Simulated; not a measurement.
# NdIn, a composed functional: a self-consistent calculation at fixed positions

Program: an electronic-structure code (development build), plane waves with its own PAW datasets. The cell is a known structure type with other elements put in, then strained and with its atoms displaced. It was generated, and needn't be a real material.

## Input

Lengths are in Å, energies in eV and positions fractional. Keys for the starting density, mixing and convergence are left out.

```yaml
crystal:
  lattice:
    - [0.025803, 2.942465, 3.173484]
    - [3.099186, -0.103331, 3.302618]
    - [2.95206, 2.924473, 0.043795]
  atoms:
    - { symbol: Nd, position: [0.011031, 0.984626, 0.00667] }
    - { symbol: In, position: [0.49007, 0.510291, 0.489245] }
kpoints:
  mp_grid: { grid: [5, 5, 5], shift: [0.5, 0.0, 0.0] }
magnetization:
  spin_polarized: false
scf:
  occupations: { method: cold, width: 0.0782 }
  lower_state_search: "off"
hamiltonian:
  pseudopotentials: { kind: paw }
  xc: { exchange: { rpbe: 0.64, slater: 0.36 }, correlation: lyp }
basis:
  ecutwfc: 420
```

## Result

- Free energy: -12765.8135 eV per cell, -6382.9067 eV per atom (its zero depends on the PAW datasets)
- Energy extrapolated to zero smearing: -12765.8108 eV per cell
- Valence electrons: 27
- k-points at the start of the run: 63
- Spin: not polarised

Electrons near each atom are the smooth valence density's integral over a sphere (radii in Å: Nd 1.40, In 1.40). The spheres may overlap, only waves up to 11 Å⁻¹ are summed, and the values aren't ionic charges.

| Atom | Electrons |
|---|---|
| Nd 1 | 11.57 |
| In 2 | 11.71 |

Long-wave Fourier components of the smooth valence density, as its integral over the cell times exp(-iG·r), in electrons:

| h k l | d, Å | Re | Im |
|---|---|---|---|
| 0 1 0 | 3.686 | -0.77 | 1.38 |
| 1 1 1 | 3.520 | -0.81 | -0.69 |
| 1 0 0 | 3.493 | -0.84 | -1.09 |
| 0 0 1 | 3.457 | -0.84 | -0.91 |
| 1 1 0 | 3.212 | 15.1 | 0.17 |
| 0 1 1 | 3.007 | 14.0 | 0.37 |
| 1 0 1 | 2.983 | 13.8 | 0.29 |
| 1 2 1 | 2.258 | 9.69 | 0.35 |
| 0 1 -1 | 2.214 | 9.33 | -0.14 |
| 1 -1 0 | 2.161 | 8.94 | 0.01 |
| 2 1 1 | 2.158 | 8.98 | 0.34 |
| 1 0 -1 | 2.138 | 8.90 | -0.13 |
| 1 1 2 | 2.077 | 8.41 | 0.45 |
| 1 2 0 | 1.964 | -1.48 | 0.70 |

This state isn't known to be the ground state.
